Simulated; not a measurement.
# CrK, PBE: a self-consistent calculation at fixed positions

Program: an electronic-structure code (development build), plane waves with its own PAW datasets. The cell is a known structure type with other elements put in, at an estimated volume. It was generated, and needn't be a real material.

## Input

Lengths are in Å, energies in eV and positions fractional. Keys for the starting density, mixing and convergence are left out.

```yaml
crystal:
  lattice:
    - [3.666901, 0.0, 0.0]
    - [0.0, 3.666901, 0.0]
    - [0.0, 0.0, 3.666901]
  atoms:
    - { symbol: Cr, position: [0.0, 0.0, 0.0] }
    - { symbol: K, position: [0.5, 0.5, 0.5] }
kpoints:
  mp_grid: { grid: [5, 5, 5], shift: [0.5, 0.5, 0.5] }
magnetization:
  spin_polarized: false
scf:
  occupations: { method: fermi_dirac }
  lower_state_search: "off"
hamiltonian:
  pseudopotentials: { kind: paw }
  xc: pbe
basis:
  ecutwfc: 420
```

## Result

- Free energy: -4910.0592 eV per cell, -2455.0296 eV per atom (its zero depends on the PAW datasets)
- Energy extrapolated to zero smearing: -4909.8899 eV per cell
- Valence electrons: 23
- k-points at the start of the run: 10
- Spin: not polarised

Electrons near each atom are the smooth valence density's integral over a sphere (radii in Å: Cr 1.40, K 1.40). The spheres may overlap, only waves up to 11 Å⁻¹ are summed, and the values aren't ionic charges.

| Atom | Electrons |
|---|---|
| Cr 1 | 12.82 |
| K 2 | 7.99 |

Long-wave Fourier components of the smooth valence density, as its integral over the cell times exp(-iG·r), in electrons:

| h k l | d, Å | Re | Im |
|---|---|---|---|
| 0 0 1 | 3.667 | 4.59 | 0.00 |
| 0 1 0 | 3.667 | 4.59 | 0.00 |
| 1 0 0 | 3.667 | 4.59 | 0.00 |
| 0 1 1 | 2.593 | 12.7 | 0.00 |
| 0 1 -1 | 2.593 | 12.7 | 0.00 |
| 1 0 1 | 2.593 | 12.7 | 0.00 |
| 1 0 -1 | 2.593 | 12.7 | 0.00 |
| 1 1 0 | 2.593 | 12.7 | 0.00 |
| 1 -1 0 | 2.593 | 12.7 | 0.00 |
| 1 1 1 | 2.117 | 3.75 | 0.00 |
| 1 1 -1 | 2.117 | 3.75 | 0.00 |
| 1 -1 1 | 2.117 | 3.75 | 0.00 |
| 1 -1 -1 | 2.117 | 3.75 | 0.00 |
| 0 0 2 | 1.833 | 8.63 | 0.00 |

This state isn't known to be the ground state.
